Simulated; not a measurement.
# In, a composed functional: a self-consistent calculation at fixed positions

Program: an electronic-structure code (development build), plane waves with its own PAW datasets. The cell matches entry 9017523 of the Crystallography Open Database, at 0.989 times its volume per atom.

## Input

Lengths are in Å, energies in eV and positions fractional. Keys for the starting density, mixing and convergence are left out.

```yaml
crystal:
  lattice:
    - [-1.6201829, 1.6201829, 2.46487192]
    - [1.6201829, -1.6201829, 2.46487192]
    - [1.6201829, 1.6201829, -2.46487192]
  atoms:
    - { symbol: In, position: [0.0, 0.0, 0.0] }
kpoints:
  mp_grid: { grid: [7, 7, 8], shift: [0.5, 0.5, 0.5] }
magnetization:
  spin_polarized: false
scf:
  occupations: { method: methfessel_paxton, width: 0.0919 }
  lower_state_search: "off"
hamiltonian:
  pseudopotentials: { kind: paw }
  xc: { exchange: { rpbe: 0.19, pbe: 0.81 }, correlation: vwn5 }
basis:
  ecutwfc: 420
```

## Result

- Free energy: -5655.6639 eV per cell, -5655.6639 eV per atom (its zero depends on the PAW datasets)
- Energy extrapolated to zero smearing: -5655.6638 eV per cell
- Valence electrons: 13
- k-points at the start of the run: 112
- Spin: not polarised

Electrons near each atom are the smooth valence density's integral over a sphere (radii in Å: In 1.40). The spheres may overlap, only waves up to 11 Å⁻¹ are summed, and the values aren't ionic charges.

| Atom | Electrons |
|---|---|
| In 1 | 11.44 |

Long-wave Fourier components of the smooth valence density, as its integral over the cell times exp(-iG·r), in electrons:

| h k l | d, Å | Re | Im |
|---|---|---|---|
| 0 1 0 | 2.708 | 6.87 | 0.00 |
| 0 1 -1 | 2.708 | 6.87 | 0.00 |
| 1 0 0 | 2.708 | 6.87 | 0.00 |
| 1 0 -1 | 2.708 | 6.87 | 0.00 |
| 1 1 -1 | 2.465 | 6.22 | 0.00 |
| 1 -1 0 | 2.291 | 5.67 | 0.00 |
| 0 0 1 | 2.291 | 5.67 | 0.00 |
| 0 2 -1 | 1.678 | 3.55 | 0.00 |
| 1 1 0 | 1.678 | 3.55 | 0.00 |
| 2 0 -1 | 1.678 | 3.55 | 0.00 |
| 1 1 -2 | 1.678 | 3.55 | 0.00 |
| 1 -1 -1 | 1.620 | 3.33 | 0.00 |
| 1 -1 1 | 1.620 | 3.33 | 0.00 |
| 1 2 -2 | 1.466 | 2.67 | 0.00 |

This state isn't known to be the ground state.
